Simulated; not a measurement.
# Er2Cl6, PBE: a self-consistent calculation at fixed positions

Program: an electronic-structure code (development build), plane waves with its own PAW datasets. The cell is strained, with displaced atoms. It was generated, and needn't be a real material.

## Input

Lengths are in Å, energies in eV and positions fractional. Keys for the starting density, mixing and convergence are left out.

```yaml
crystal:
  lattice:
    - [3.383379, 5.964612, -0.094021]
    - [3.483874, -6.022827, 0.073527]
    - [2.287764, 0.064988, -5.826835]
  atoms:
    - { symbol: Er, position: [0.164744, 0.83009, 0.005313] }
    - { symbol: Er, position: [0.837848, 0.164513, 0.976437] }
    - { symbol: Cl, position: [0.217672, 0.214918, 0.755492] }
    - { symbol: Cl, position: [0.779201, 0.779829, 0.242217] }
    - { symbol: Cl, position: [0.413887, 0.070488, 0.252152] }
    - { symbol: Cl, position: [0.940055, 0.583576, 0.756078] }
    - { symbol: Cl, position: [0.585331, 0.946449, 0.75143] }
    - { symbol: Cl, position: [0.053223, 0.413699, 0.253805] }
kpoints:
  mp_grid: { grid: [3, 3, 3], shift: [0.5, 0.0, 0.5] }
magnetization:
  spin_polarized: false
scf:
  occupations: { method: fermi_dirac }
  lower_state_search: "off"
hamiltonian:
  pseudopotentials: { kind: paw }
  xc: pbe
basis:
  ecutwfc: 420
```

## Result

- Free energy: -30664.8557 eV per cell, -3833.1070 eV per atom (its zero depends on the PAW datasets)
- Energy extrapolated to zero smearing: -30664.2236 eV per cell
- Valence electrons: 86
- k-points at the start of the run: 14
- Spin: not polarised

Electrons near each atom are the smooth valence density's integral over a sphere (radii in Å: Er 1.40, Cl 1.28). The spheres may overlap, only waves up to 11 Å⁻¹ are summed, and the values aren't ionic charges.

| Atom | Electrons |
|---|---|
| Er 1 | 19.91 |
| Er 2 | 19.93 |
| Cl 3 | 6.25 |
| Cl 4 | 6.23 |
| Cl 5 | 6.19 |
| Cl 6 | 6.22 |
| Cl 7 | 6.26 |
| Cl 8 | 6.19 |

Long-wave Fourier components of the smooth valence density, as its integral over the cell times exp(-iG·r), in electrons:

| h k l | d, Å | Re | Im |
|---|---|---|---|
| 1 -1 0 | 5.991 | -21.2 | -0.12 |
| 0 0 1 | 5.818 | 38.4 | 2.12 |
| 0 1 0 | 5.696 | 21.8 | -0.31 |
| 1 0 0 | 5.574 | 22.5 | 0.06 |
| 1 0 1 | 4.935 | 17.3 | 1.06 |
| 0 1 1 | 4.919 | 21.7 | 2.18 |
| 1 -1 1 | 4.235 | -19.1 | -1.12 |
| 1 -1 -1 | 4.116 | -13.2 | 1.31 |
| 0 1 -1 | 3.549 | 12.5 | -0.60 |
| 1 0 -1 | 3.484 | 17.8 | -1.02 |
| 1 -2 0 | 3.426 | -30.2 | 1.06 |
| 1 1 1 | 3.371 | 30.9 | 2.22 |
| 2 -1 0 | 3.347 | -30.9 | 0.98 |
| 2 -1 1 | 3.219 | -7.57 | -0.28 |

This state isn't known to be the ground state.
